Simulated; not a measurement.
# AuZn2Tm, a composed functional: a self-consistent calculation at fixed positions

Program: an electronic-structure code (development build), plane waves with its own PAW datasets. The cell is a known structure type with other elements put in, then strained and with its atoms displaced. It was generated, and needn't be a real material.

## Input

Lengths are in Å, energies in eV and positions fractional. Keys for the starting density, mixing and convergence are left out.

```yaml
crystal:
  lattice:
    - [-0.000823, 3.242928, 3.266915]
    - [3.242435, 0.003243, 3.262848]
    - [3.257437, 3.253864, -0.011759]
  atoms:
    - { symbol: Au, position: [0.986356, 0.010584, 0.997505] }
    - { symbol: Zn, position: [0.235365, 0.265282, 0.258839] }
    - { symbol: Zn, position: [0.735603, 0.756795, 0.747926] }
    - { symbol: Tm, position: [0.498132, 0.489035, 0.521552] }
kpoints:
  mp_grid: { grid: [3, 3, 3], shift: [0, 0, 0] }
magnetization:
  spin_polarized: false
scf:
  occupations: { method: fermi_dirac }
hamiltonian:
  pseudopotentials: { kind: paw }
  xc: { preset: r2scan0, exx: 0.278 }
basis:
  ecutwfc: 500
```

## Result

The hybrid ran on the mesh above. Its free energy and density were then corrected to a 5×5×5 mesh, by adding the change that an r2SCAN run showed between the two meshes.

- Free energy: -32725.1235 eV per cell, -8181.2809 eV per atom (its zero depends on the PAW datasets)
- Valence electrons: 66
- k-points at the start of the run: 14
- Spin: not polarised

Electrons near each atom are the smooth valence density's integral over a sphere (radii in Å: Au 1.40, Zn 1.40, Tm 1.40). The spheres may overlap, only waves up to 11 Å⁻¹ are summed, and the values aren't ionic charges.

| Atom | Electrons |
|---|---|
| Au 1 | 17.98 |
| Zn 2 | 11.35 |
| Zn 3 | 11.36 |
| Tm 4 | 20.74 |

Long-wave Fourier components of the smooth valence density, as its integral over the cell times exp(-iG·r), in electrons:

| h k l | d, Å | Re | Im |
|---|---|---|---|
| 0 0 1 | 3.774 | -4.08 | 2.61 |
| 1 0 0 | 3.757 | -3.62 | 0.99 |
| 1 1 1 | 3.756 | -2.42 | 1.45 |
| 0 1 0 | 3.751 | -4.04 | -2.10 |
| 1 1 0 | 3.271 | 11.1 | 1.17 |
| 0 1 1 | 3.250 | 11.2 | -0.12 |
| 1 0 1 | 3.247 | 11.0 | -1.99 |
| 1 0 -1 | 2.311 | 35.7 | 4.11 |
| 0 1 -1 | 2.307 | 35.6 | 1.21 |
| 1 1 2 | 2.302 | 35.6 | -2.29 |
| 2 1 1 | 2.301 | 35.7 | 1.80 |
| 1 2 1 | 2.300 | 35.7 | -1.07 |
| 1 -1 0 | 2.292 | 35.4 | 2.86 |
| 1 1 -1 | 1.975 | -4.20 | -2.41 |

This state isn't known to be the ground state.
